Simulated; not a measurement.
# CsTlS2, PBE: a self-consistent calculation at fixed positions

Program: an electronic-structure code (development build), plane waves with its own PAW datasets. The cell is a known structure type with other elements put in, at an estimated volume. It was generated, and needn't be a real material.

## Input

Lengths are in Å, energies in eV and positions fractional. Keys for the starting density, mixing and convergence are left out.

```yaml
crystal:
  lattice:
    - [1.933149, 3.34831, 0.0]
    - [-1.933149, 3.34831, 0.0]
    - [0.0, 0.0, 7.223455]
  atoms:
    - { symbol: Cs, position: [0.0, 0.0, 0.0] }
    - { symbol: Tl, position: [0.0, 0.0, 0.5] }
    - { symbol: S, position: [0.3333, 0.3334, 0.245] }
    - { symbol: S, position: [0.6667, 0.6666, 0.755] }
kpoints:
  mp_grid: { grid: [5, 5, 3], shift: [0.0, 0.0, 0.5] }
magnetization:
  spin_polarized: false
scf:
  occupations: { method: fermi_dirac }
  lower_state_search: "off"
hamiltonian:
  pseudopotentials: { kind: paw }
  xc: pbe
basis:
  ecutwfc: 420
```

## Result

- Free energy: -18918.2339 eV per cell, -4729.5585 eV per atom (its zero depends on the PAW datasets)
- Energy extrapolated to zero smearing: -18918.2167 eV per cell
- Valence electrons: 34
- k-points at the start of the run: 24
- Spin: not polarised

Electrons near each atom are the smooth valence density's integral over a sphere (radii in Å: Cs 1.40, Tl 1.40, S 1.32). The spheres may overlap, only waves up to 11 Å⁻¹ are summed, and the values aren't ionic charges.

| Atom | Electrons |
|---|---|
| Cs 1 | 6.89 |
| Tl 2 | 11.14 |
| S 3 | 5.29 |
| S 4 | 5.29 |

Long-wave Fourier components of the smooth valence density, as its integral over the cell times exp(-iG·r), in electrons:

| h k l | d, Å | Re | Im |
|---|---|---|---|
| 0 0 1 | 7.223 | -3.81 | 0.00 |
| 0 0 2 | 3.612 | 5.29 | 0.00 |
| 0 1 0 | 3.348 | 8.20 | 0.00 |
| 1 0 0 | 3.348 | 8.20 | 0.00 |
| 1 1 0 | 3.348 | 8.20 | 0.00 |
| 0 1 1 | 3.038 | -8.66 | 0.00 |
| 0 1 -1 | 3.038 | 0.70 | 0.00 |
| 1 0 1 | 3.038 | -8.66 | 0.00 |
| 1 0 -1 | 3.038 | 0.70 | 0.00 |
| 1 1 1 | 3.038 | 0.70 | 0.00 |
| 1 1 -1 | 3.038 | -8.66 | 0.00 |
| 0 1 2 | 2.455 | 8.61 | 0.00 |
| 0 1 -2 | 2.455 | 9.10 | 0.00 |
| 1 0 2 | 2.455 | 8.61 | 0.00 |

This state isn't known to be the ground state.
